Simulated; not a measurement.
# FClCu3S3, BLYP: a self-consistent calculation at fixed positions

Program: an electronic-structure code (development build), plane waves with its own PAW datasets. The cell is a known structure type with other elements put in, at an estimated volume. It was generated, and needn't be a real material.

## Input

Lengths are in Å, energies in eV and positions fractional. Keys for the starting density, mixing and convergence are left out.

```yaml
crystal:
  lattice:
    - [3.488621, 2.014156, 3.286742]
    - [-3.488621, 2.014156, 3.286742]
    - [0.0, -4.028312, 3.286742]
  atoms:
    - { symbol: F, position: [0.25, 0.25, 0.25] }
    - { symbol: Cl, position: [0.5691, 0.5691, 0.5691] }
    - { symbol: Cu, position: [0.7684, 0.1991, 0.7684] }
    - { symbol: Cu, position: [0.7684, 0.7684, 0.1991] }
    - { symbol: Cu, position: [0.1991, 0.7684, 0.7684] }
    - { symbol: S, position: [0.9734, 0.4641, 0.9734] }
    - { symbol: S, position: [0.9734, 0.9734, 0.4641] }
    - { symbol: S, position: [0.4641, 0.9734, 0.9734] }
kpoints:
  mp_grid: { grid: [4, 4, 4], shift: [0.5, 0.5, 0.5] }
magnetization:
  spin_polarized: false
scf:
  occupations: { method: fermi_dirac }
  lower_state_search: "off"
hamiltonian:
  pseudopotentials: { kind: paw }
  xc: blyp
basis:
  ecutwfc: 420
```

## Result

- Free energy: -24515.9670 eV per cell, -3064.4959 eV per atom (its zero depends on the PAW datasets)
- Energy extrapolated to zero smearing: -24515.8816 eV per cell
- Valence electrons: 89
- k-points at the start of the run: 10
- Spin: not polarised

Electrons near each atom are the smooth valence density's integral over a sphere (radii in Å: F 0.96, Cl 1.28, Cu 1.40, S 1.32). The spheres may overlap, only waves up to 11 Å⁻¹ are summed, and the values aren't ionic charges.

| Atom | Electrons |
|---|---|
| F 1 | 6.56 |
| Cl 2 | 6.31 |
| Cu 3 | 18.93 |
| Cu 4 | 18.93 |
| Cu 5 | 18.93 |
| S 6 | 5.36 |
| S 7 | 5.36 |
| S 8 | 5.36 |

Long-wave Fourier components of the smooth valence density, as its integral over the cell times exp(-iG·r), in electrons:

| h k l | d, Å | Re | Im |
|---|---|---|---|
| 0 0 1 | 5.152 | 8.76 | 14.1 |
| 0 1 0 | 5.152 | 8.76 | 14.1 |
| 1 0 0 | 5.152 | 8.76 | 14.1 |
| 0 1 1 | 3.820 | 9.42 | 5.21 |
| 1 0 1 | 3.820 | 9.42 | 5.21 |
| 1 1 0 | 3.820 | 9.42 | 5.21 |
| 0 1 -1 | 3.489 | -5.77 | 0.00 |
| 1 0 -1 | 3.489 | -5.77 | 0.00 |
| 1 -1 0 | 3.489 | -5.77 | 0.00 |
| 1 1 1 | 3.287 | -12.5 | 49.7 |
| 1 1 -1 | 2.889 | -8.60 | -44.5 |
| 1 -1 1 | 2.889 | -8.60 | -44.5 |
| 1 -1 -1 | 2.889 | -8.60 | 44.5 |
| 0 0 2 | 2.576 | -34.9 | -1.86 |

This state isn't known to be the ground state.
